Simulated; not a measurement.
# Mg2Sb2Ba, HSE06 with spin-orbit coupling: a self-consistent calculation at fixed positions

Program: an electronic-structure code (development build), plane waves with its own PAW datasets. The cell is strained, with displaced atoms. It was generated, and needn't be a real material.

## Input

Lengths are in Å, energies in eV and positions fractional. Keys for the starting density, mixing and convergence are left out.

```yaml
crystal:
  lattice:
    - [2.394637, 4.140112, 0.113042]
    - [-2.319819, 4.096915, 0.007082]
    - [0.179932, 0.11777, 8.530284]
  atoms:
    - { symbol: Mg, position: [0.306022, 0.363148, 0.622341] }
    - { symbol: Mg, position: [0.639972, 0.693726, 0.373188] }
    - { symbol: Sb, position: [0.337078, 0.332742, 0.271371] }
    - { symbol: Sb, position: [0.676333, 0.647774, 0.718883] }
    - { symbol: Ba, position: [0.001618, 0.962417, 0.001277] }
kpoints:
  mp_grid: { grid: [3, 3, 1], shift: [0, 0, 0] }
magnetization:
  noncollinear: true
  spin_orbit: true
scf:
  occupations: { method: gaussian, width: 0.2073 }
hamiltonian:
  pseudopotentials: { kind: paw_fr }
  xc: hse06
basis:
  ecutwfc: 420
```

## Result

The hybrid ran on the mesh above. Its free energy and density were then corrected to a 5×5×2 mesh, by adding the change that a PBE run showed between the two meshes.

- Free energy: -22778.6815 eV per cell, -4555.7363 eV per atom (its zero depends on the PAW datasets)
- Valence electrons: 60
- k-points at the start of the run: 5
- Spin: spinor wavefunctions, with every site's spin moment under 0.01 μB

Electrons near each atom are the smooth valence density's integral over a sphere (radii in Å: Mg 1.40, Sb 1.40, Ba 1.40). The spheres may overlap, only waves up to 11 Å⁻¹ are summed, and the values aren't ionic charges.

| Atom | Electrons |
|---|---|
| Mg 1 | 8.87 |
| Mg 2 | 8.85 |
| Sb 3 | 13.25 |
| Sb 4 | 13.25 |
| Ba 5 | 7.32 |

Long-wave Fourier components of the smooth valence density, as its integral over the cell times exp(-iG·r), in electrons:

| h k l | d, Å | Re | Im |
|---|---|---|---|
| 0 0 1 | 8.522 | -9.45 | -0.39 |
| 0 0 2 | 4.261 | -16.0 | -1.42 |
| 1 0 0 | 4.120 | -13.3 | -0.92 |
| 1 1 0 | 4.117 | -13.1 | 1.07 |
| 0 1 0 | 4.059 | -14.9 | 1.90 |
| 1 0 1 | 3.786 | 2.80 | 2.82 |
| 1 1 1 | 3.748 | 20.6 | 2.01 |
| 0 1 -1 | 3.698 | 19.9 | 2.46 |
| 1 1 -1 | 3.667 | 2.66 | 0.94 |
| 1 0 -1 | 3.636 | 20.1 | -2.06 |
| 0 1 1 | 3.631 | 3.89 | -2.75 |
| 1 0 2 | 3.041 | 4.73 | -2.28 |
| 1 1 2 | 3.003 | 18.4 | 1.16 |
| 0 1 -2 | 2.974 | 19.5 | -1.68 |

This state isn't known to be the ground state.
